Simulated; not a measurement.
# Rh4Sn2CuFe, PBE: a self-consistent calculation at fixed positions

Program: an electronic-structure code (development build), plane waves with its own PAW datasets. The cell is a crystal's, with a point defect. It was generated, and needn't be a real material.

## Input

Lengths are in Å, energies in eV and positions fractional. Keys for the starting density, mixing and convergence are left out.

```yaml
crystal:
  lattice:
    - [-2.990901, 6.011522, 2.99494]
    - [3.043719, -0.01177, 3.071298]
    - [3.091097, 3.085433, -0.059149]
  atoms:
    - { symbol: Rh, position: [0.121171, 0.394497, 0.229176] }
    - { symbol: Rh, position: [0.635124, 0.928162, 0.208744] }
    - { symbol: Rh, position: [0.337133, 0.040802, 0.798567] }
    - { symbol: Rh, position: [0.85308, 0.61809, 0.709788] }
    - { symbol: Sn, position: [0.240911, 0.708667, 0.539523] }
    - { symbol: Sn, position: [0.761637, 0.240682, 0.428721] }
    - { symbol: Cu, position: [0.0184, 0.939681, 0.056558] }
    - { symbol: Fe, position: [0.505385, 0.472623, 0.006084] }
kpoints:
  mp_grid: { grid: [3, 5, 5], shift: [0.5, 0.0, 0.0] }
magnetization:
  spin_polarized: false
scf:
  occupations: { method: fermi_dirac }
  lower_state_search: "off"
hamiltonian:
  pseudopotentials: { kind: paw }
  xc: pbe
basis:
  ecutwfc: 420
```

## Result

- Free energy: -48763.9186 eV per cell, -6095.4898 eV per atom (its zero depends on the PAW datasets)
- Energy extrapolated to zero smearing: -48763.7285 eV per cell
- Valence electrons: 131
- k-points at the start of the run: 38
- Spin: not polarised

Electrons near each atom are the smooth valence density's integral over a sphere (radii in Å: Rh 1.40, Sn 1.40, Cu 1.40, Fe 1.40). The spheres may overlap, only waves up to 11 Å⁻¹ are summed, and the values aren't ionic charges.

| Atom | Electrons |
|---|---|
| Rh 1 | 16.65 |
| Rh 2 | 16.54 |
| Rh 3 | 16.59 |
| Rh 4 | 16.56 |
| Sn 5 | 12.69 |
| Sn 6 | 12.79 |
| Cu 7 | 19.23 |
| Fe 8 | 15.77 |

Long-wave Fourier components of the smooth valence density, as its integral over the cell times exp(-iG·r), in electrons:

| h k l | d, Å | Re | Im |
|---|---|---|---|
| 1 0 0 | 6.953 | 6.81 | -1.52 |
| 1 0 1 | 3.738 | 3.04 | -10.1 |
| 0 1 0 | 3.726 | 4.56 | 6.42 |
| 0 1 1 | 3.692 | -1.31 | -3.67 |
| 0 0 1 | 3.609 | 15.1 | -8.13 |
| 1 -1 0 | 3.535 | 0.27 | -6.85 |
| 1 1 1 | 3.518 | 22.1 | -2.41 |
| 2 0 0 | 3.477 | -0.48 | -5.77 |
| 1 1 0 | 3.081 | 2.29 | 3.67 |
| 1 -1 -1 | 3.054 | -2.32 | -6.92 |
| 2 0 1 | 3.047 | -1.83 | -18.8 |
| 1 0 -1 | 2.847 | -8.25 | 0.25 |
| 2 -1 0 | 2.780 | 2.57 | -3.36 |
| 2 1 1 | 2.777 | 2.71 | -2.46 |

This state isn't known to be the ground state.
